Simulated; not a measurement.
# FeInF5, PBE with spin-orbit coupling: a self-consistent calculation at fixed positions

Program: an electronic-structure code (development build), plane waves with its own PAW datasets. The cell is a known structure type with other elements put in, then strained and with its atoms displaced. It was generated, and needn't be a real material.

## Input

Lengths are in Å, energies in eV and positions fractional. Keys for the starting density, mixing and convergence are left out.

```yaml
crystal:
  lattice:
    - [0.031883, 0.01339, 3.596345]
    - [3.891537, -3.247221, 1.819789]
    - [3.783282, 3.155755, -1.753208]
  atoms:
    - { symbol: Fe, position: [0.99402, 0.999516, 0.99622] }
    - { symbol: In, position: [0.982351, 0.49311, 0.506914] }
    - { symbol: F, position: [0.995408, 0.754827, 0.713516] }
    - { symbol: F, position: [0.007834, 0.24073, 0.273902] }
    - { symbol: F, position: [0.503332, 0.494535, 0.480102] }
    - { symbol: F, position: [0.705442, 0.807126, 0.191891] }
    - { symbol: F, position: [0.313792, 0.212877, 0.80736] }
kpoints:
  mp_grid: { grid: [6, 4, 4], shift: [0.5, 0.0, 0.0] }
magnetization:
  noncollinear: true
  spin_orbit: true
scf:
  occupations: { method: fermi_dirac, width: 0.0402 }
hamiltonian:
  pseudopotentials: { kind: paw_fr }
  xc: pbe
basis:
  ecutwfc: 420
```

## Result

- Free energy: -14117.2519 eV per cell, -2016.7503 eV per atom (its zero depends on the PAW datasets)
- Energy extrapolated to zero smearing: -14117.2377 eV per cell
- Valence electrons: 64
- k-points at the start of the run: 48
- Spin: spinor wavefunctions, with every site's spin moment under 0.01 μB

Electrons near each atom are the smooth valence density's integral over a sphere (radii in Å: Fe 1.40, In 1.40, F 0.96). The spheres may overlap, only waves up to 11 Å⁻¹ are summed, and the values aren't ionic charges.

| Atom | Electrons |
|---|---|
| Fe 1 | 15.28 |
| In 2 | 13.71 |
| F 3 | 6.83 |
| F 4 | 6.81 |
| F 5 | 7.02 |
| F 6 | 6.73 |
| F 7 | 6.78 |

Long-wave Fourier components of the smooth valence density, as its integral over the cell times exp(-iG·r), in electrons:

| h k l | d, Å | Re | Im |
|---|---|---|---|
| 0 1 0 | 4.980 | 1.51 | -0.84 |
| 0 0 1 | 4.864 | -0.64 | -0.16 |
| 0 1 1 | 3.836 | 27.4 | -0.07 |
| 1 1 0 | 3.278 | -1.66 | 0.76 |
| 1 0 -1 | 3.234 | -3.53 | -1.07 |
| 0 1 -1 | 3.207 | 27.4 | 0.23 |
| 1 0 0 | 3.147 | 21.2 | 1.53 |
| 1 1 -1 | 3.127 | 21.2 | 2.39 |
| 0 2 0 | 2.490 | 3.59 | 1.69 |
| 1 2 0 | 2.456 | -0.67 | 1.72 |
| 1 1 1 | 2.438 | -1.81 | 0.71 |
| 0 0 2 | 2.432 | 4.78 | 0.38 |
| 1 -1 -1 | 2.429 | -0.67 | 2.27 |
| 0 2 1 | 2.395 | 2.07 | -1.10 |

A later search on this cell and these settings reached a state 308 meV per atom lower, so the state above isn't the ground state.
